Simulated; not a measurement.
# Ir4Si2O8, LDA: a self-consistent calculation at fixed positions

Program: an electronic-structure code (development build), plane waves with its own PAW datasets. The cell is a known structure type with other elements put in, at an estimated volume. It was generated, and needn't be a real material.

## Input

Lengths are in Å, energies in eV and positions fractional. Keys for the starting density, mixing and convergence are left out.

```yaml
crystal:
  lattice:
    - [0.0, 4.15221437, 4.15221437]
    - [4.15221437, 0.0, 4.15221437]
    - [4.15221437, 4.15221437, 0.0]
  atoms:
    - { symbol: Ir, position: [0.625, 0.625, 0.625] }
    - { symbol: Ir, position: [0.125, 0.625, 0.625] }
    - { symbol: Ir, position: [0.625, 0.625, 0.125] }
    - { symbol: Ir, position: [0.625, 0.125, 0.625] }
    - { symbol: Si, position: [0.0, 0.0, 0.0] }
    - { symbol: Si, position: [0.25, 0.25, 0.25] }
    - { symbol: O, position: [0.3688, 0.3688, 0.3688] }
    - { symbol: O, position: [0.3564, 0.8812, 0.8812] }
    - { symbol: O, position: [0.3688, 0.3688, 0.8936] }
    - { symbol: O, position: [0.8812, 0.3564, 0.8812] }
    - { symbol: O, position: [0.8936, 0.3688, 0.3688] }
    - { symbol: O, position: [0.8812, 0.8812, 0.8812] }
    - { symbol: O, position: [0.3688, 0.8936, 0.3688] }
    - { symbol: O, position: [0.8812, 0.8812, 0.3564] }
kpoints:
  mp_grid: { grid: [4, 4, 4], shift: [0.0, 0.0, 0.0] }
magnetization:
  spin_polarized: false
scf:
  occupations: { method: gaussian, width: 0.188 }
  lower_state_search: "off"
hamiltonian:
  pseudopotentials: { kind: paw }
  xc: lda
basis:
  ecutwfc: 420
```

## Result

- Free energy: -52299.9594 eV per cell, -3735.7114 eV per atom (its zero depends on the PAW datasets)
- Energy extrapolated to zero smearing: -52299.8793 eV per cell
- Valence electrons: 124
- k-points at the start of the run: 8
- Spin: not polarised

Electrons near each atom are the smooth valence density's integral over a sphere (radii in Å: Ir 1.40, Si 1.40, O 0.95). The spheres may overlap, only waves up to 11 Å⁻¹ are summed, and the values aren't ionic charges.

| Atom | Electrons |
|---|---|
| Ir 1 | 16.22 |
| Ir 2 | 16.22 |
| Ir 3 | 16.22 |
| Ir 4 | 16.22 |
| Si 5 | 5.98 |
| Si 6 | 5.98 |
| O 7 | 5.79 |
| O 8 | 5.79 |
| O 9 | 5.79 |
| O 10 | 5.79 |
| O 11 | 5.79 |
| O 12 | 5.79 |
| O 13 | 5.79 |
| O 14 | 5.79 |

Long-wave Fourier components of the smooth valence density, as its integral over the cell times exp(-iG·r), in electrons:

| h k l | d, Å | Re | Im |
|---|---|---|---|
| 0 0 1 | 4.795 | -15.2 | 15.2 |
| 0 1 0 | 4.795 | -15.2 | 15.2 |
| 1 0 0 | 4.795 | -15.2 | 15.2 |
| 1 1 1 | 4.795 | -15.2 | -15.2 |
| 0 1 -1 | 2.936 | 2.03 | 0.00 |
| 1 0 -1 | 2.936 | 2.03 | 0.00 |
| 1 1 2 | 2.936 | 2.03 | 0.00 |
| 1 -1 0 | 2.936 | 2.03 | 0.00 |
| 1 2 1 | 2.936 | 2.03 | 0.00 |
| 2 1 1 | 2.936 | 2.03 | 0.00 |
| 0 1 2 | 2.504 | 12.4 | 12.4 |
| 0 2 1 | 2.504 | 12.4 | 12.4 |
| 1 0 2 | 2.504 | 12.4 | 12.4 |
| 1 1 -1 | 2.504 | 12.4 | -12.4 |

This state isn't known to be the ground state.
